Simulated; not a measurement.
# NaCoO2, PBEsol: a self-consistent calculation at fixed positions

Program: an electronic-structure code (development build), plane waves with its own PAW datasets. The cell is a known structure type with other elements put in, then strained and with its atoms displaced. It was generated, and needn't be a real material.

## Input

Lengths are in Å, energies in eV and positions fractional. Keys for the starting density, mixing and convergence are left out.

```yaml
crystal:
  lattice:
    - [0.84343, -2.912562, 0.060059]
    - [4.861489, 2.890304, -0.139077]
    - [-0.030225, -1.632582, 2.62037]
  atoms:
    - { symbol: Na, position: [0.94288, 0.993441, 0.060594] }
    - { symbol: Co, position: [0.528552, 0.505547, 0.505086] }
    - { symbol: O, position: [0.21946, 0.651619, 0.211221] }
    - { symbol: O, position: [0.750575, 0.31851, 0.786396] }
kpoints:
  mp_grid: { grid: [7, 4, 7], shift: [0.5, 0.5, 0.5] }
magnetization:
  spin_polarized: false
scf:
  occupations: { method: fermi_dirac }
  lower_state_search: "off"
hamiltonian:
  pseudopotentials: { kind: paw }
  xc: pbesol
basis:
  ecutwfc: 420
```

## Result

- Free energy: -7690.2453 eV per cell, -1922.5613 eV per atom (its zero depends on the PAW datasets)
- Energy extrapolated to zero smearing: -7690.2377 eV per cell
- Valence electrons: 38
- k-points at the start of the run: 98
- Spin: not polarised

Electrons near each atom are the smooth valence density's integral over a sphere (radii in Å: Na 1.40, Co 1.39, O 0.95). The spheres may overlap, only waves up to 11 Å⁻¹ are summed, and the values aren't ionic charges.

| Atom | Electrons |
|---|---|
| Na 1 | 8.39 |
| Co 2 | 17.54 |
| O 3 | 5.66 |
| O 4 | 5.60 |

Long-wave Fourier components of the smooth valence density, as its integral over the cell times exp(-iG·r), in electrons:

| h k l | d, Å | Re | Im |
|---|---|---|---|
| 0 1 0 | 5.360 | -12.8 | 0.31 |
| 0 2 0 | 2.680 | 13.8 | -1.08 |
| 1 -1 1 | 2.633 | -3.67 | 1.65 |
| 0 0 1 | 2.579 | -3.89 | -1.95 |
| 1 0 0 | 2.569 | -4.70 | 4.30 |
| 0 1 -1 | 2.534 | 9.54 | 1.85 |
| 1 0 1 | 2.532 | 9.92 | -3.29 |
| 1 -1 0 | 2.431 | 9.85 | 0.29 |
| 1 -2 1 | 2.224 | 21.2 | -2.50 |
| 1 1 0 | 2.217 | 20.8 | 1.05 |
| 0 1 1 | 2.159 | 20.2 | -2.07 |
| 0 2 -1 | 2.082 | -0.55 | 3.64 |
| 1 1 1 | 2.053 | 0.48 | 3.40 |
| 1 -2 0 | 1.974 | 0.37 | 2.05 |

This state isn't known to be the ground state.
